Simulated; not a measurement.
# CuCrS2, PBE with spin-orbit coupling: a self-consistent calculation at fixed positions

Program: an electronic-structure code (development build), plane waves with its own PAW datasets. The cell is strained, with displaced atoms. It was generated, and needn't be a real material.

## Input

Lengths are in Å, energies in eV and positions fractional. Keys for the starting density, mixing and convergence are left out.

```yaml
crystal:
  lattice:
    - [1.803968, 3.08431, 0.03494]
    - [-1.732106, 3.04282, 0.037417]
    - [-0.02838, -1.967731, 6.234006]
  atoms:
    - { symbol: Cu, position: [0.179582, 0.110209, 0.453397], spin: 1, spin_axis: [0.50485, 0.86315, 0.00978] }
    - { symbol: Cr, position: [0.033484, 0.933567, 0.962996], spin: 3, spin_axis: [0.50485, 0.86315, 0.00978] }
    - { symbol: S, position: [0.228289, 0.318947, 0.772668] }
    - { symbol: S, position: [0.688353, 0.757879, 0.195977] }
kpoints:
  mp_grid: { grid: [6, 6, 3], shift: [0.5, 0.5, 0.5] }
magnetization:
  noncollinear: true
  spin_orbit: true
scf:
  occupations: { method: methfessel_paxton, width: 0.1079 }
hamiltonian:
  pseudopotentials: { kind: paw_fr }
  xc: pbe
basis:
  ecutwfc: 420
```

## Result

- Free energy: -11808.6621 eV per cell, -2952.1655 eV per atom (its zero depends on the PAW datasets)
- Energy extrapolated to zero smearing: -11808.6623 eV per cell
- Valence electrons: 45
- k-points at the start of the run: 108
- Spin: spinor wavefunctions
- Total spin moment of the cell: about (1.5, 2.6, 0.0) μB

Electrons near each atom are the smooth valence density's integral over a sphere (radii in Å: Cu 1.40, Cr 1.40, S 1.32). The spheres may overlap, only waves up to 11 Å⁻¹ are summed, and the values aren't ionic charges. The spin moments are the program's own, under a smooth weight round each atom that overlaps its neighbours', so an atom can show some of a neighbour's spin and they needn't add up to the total.

| Atom | Electrons | Spin moment (x, y, z), μB |
|---|---|---|
| Cu 1 | 18.62 | 0.01, 0.01, 0.00 |
| Cr 2 | 13.56 | 1.29, 2.21, 0.02 |
| S 3 | 5.79 | 0.05, 0.08, 0.00 |
| S 4 | 5.40 | 0.03, 0.05, 0.00 |

Long-wave Fourier components of the smooth valence density, as the integral over the cell of the density times exp(-iG·r), in electrons:

| h k l | d, Å | Re | Im |
|---|---|---|---|
| 0 0 1 | 6.257 | -2.39 | -1.97 |
| 0 0 2 | 3.128 | 16.1 | 11.5 |
| 1 0 0 | 3.057 | 14.8 | -15.4 |
| 1 1 -1 | 3.011 | 17.3 | 12.2 |
| 0 1 0 | 2.999 | 18.7 | -5.26 |
| 1 1 0 | 2.932 | 0.63 | -12.1 |
| 1 0 -1 | 2.929 | 1.19 | 9.39 |
| 0 1 -1 | 2.873 | -3.52 | 15.2 |
| 1 0 1 | 2.595 | 2.78 | 11.5 |
| 0 1 1 | 2.562 | -2.39 | 9.86 |
| 1 1 -2 | 2.537 | 1.71 | -11.7 |
| 1 1 1 | 2.401 | 4.95 | 16.1 |
| 1 0 -2 | 2.375 | 3.17 | -17.7 |
| 0 1 -2 | 2.343 | 10.7 | -12.1 |

This state isn't known to be the ground state.
